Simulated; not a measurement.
# TiSnAg2Se4, a composed functional +U: a self-consistent calculation at fixed positions

Program: an electronic-structure code (development build), plane waves with its own PAW datasets. The cell is a known structure type with other elements put in, then strained and with its atoms displaced. It was generated, and needn't be a real material.

## Input

Lengths are in Å, energies in eV and positions fractional. Keys for the starting density, mixing and convergence are left out.

```yaml
crystal:
  lattice:
    - [-3.34199, 3.519198, 3.956907]
    - [3.255464, -3.452594, 3.823156]
    - [3.290503, 3.403743, -3.896998]
  atoms:
    - { symbol: Ti, position: [0.014255, 0.988437, 0.007759] }
    - { symbol: Sn, position: [0.508717, 0.504658, 0.999213] }
    - { symbol: Ag, position: [0.679792, 0.196475, 0.514303] }
    - { symbol: Ag, position: [0.322519, 0.807868, 0.51341] }
    - { symbol: Se, position: [0.525563, 0.537934, 0.396606] }
    - { symbol: Se, position: [0.135878, 0.098736, 0.59775] }
    - { symbol: Se, position: [0.476067, 0.875522, 0.017922] }
    - { symbol: Se, position: [0.856642, 0.468783, 0.985537] }
kpoints:
  mp_grid: { grid: [4, 4, 4], shift: [0.0, 0.5, 0.5] }
magnetization:
  spin_polarized: false
scf:
  occupations: { method: fermi_dirac, width: 0.0283 }
  lower_state_search: "off"
hamiltonian:
  pseudopotentials: { kind: paw }
  xc: { exchange: r2scan, correlation: pbe }
  hubbard:
    projectors: all-electron-ortho-atomic
    sites: [{ species: Ag, l: d, u_eff: 2.6 }]
basis:
  ecutwfc: 500
```

## Result

- Free energy: -45657.9576 eV per cell, -5707.2447 eV per atom (its zero depends on the PAW datasets)
- Energy extrapolated to zero smearing: -45657.9378 eV per cell
- Valence electrons: 128
- k-points at the start of the run: 32
- Spin: not polarised

Electrons near each atom are the smooth valence density's integral over a sphere (radii in Å: Ti 1.40, Sn 1.40, Ag 1.40, Se 1.40). The spheres may overlap, only waves up to 11 Å⁻¹ are summed, and the values aren't ionic charges.

| Atom | Electrons |
|---|---|
| Ti 1 | 10.31 |
| Sn 2 | 12.87 |
| Ag 3 | 18.38 |
| Ag 4 | 18.41 |
| Se 5 | 15.44 |
| Se 6 | 15.36 |
| Se 7 | 15.45 |
| Se 8 | 15.53 |

Eigenvalues of the Hubbard occupation matrices (for one spin):

- Ag 3 4d: 0.96 0.99 0.99 0.99 0.99
- Ag 4 4d: 0.96 0.99 0.99 0.99 0.99

Long-wave Fourier components of the smooth valence density, as its integral over the cell times exp(-iG·r), in electrons:

| h k l | d, Å | Re | Im |
|---|---|---|---|
| 1 0 0 | 5.215 | -25.5 | 0.39 |
| 0 1 -1 | 5.128 | -23.0 | -0.56 |
| 1 0 -1 | 5.063 | 4.95 | 1.07 |
| 0 1 0 | 4.954 | 3.71 | 3.14 |
| 1 -1 0 | 4.790 | -6.31 | -4.88 |
| 0 0 1 | 4.721 | -6.57 | 1.68 |
| 1 1 -1 | 3.889 | -29.7 | -2.99 |
| 1 -1 1 | 3.461 | 10.6 | -3.56 |
| 1 -1 -1 | 3.272 | 3.09 | 2.36 |
| 2 0 -1 | 3.062 | 28.6 | 33.7 |
| 1 1 -2 | 3.008 | 30.8 | -29.8 |
| 1 1 0 | 2.995 | 32.5 | -34.8 |
| 0 2 -1 | 2.979 | 30.0 | 32.3 |
| 2 -1 0 | 2.887 | 16.0 | -25.4 |

This state isn't known to be the ground state.
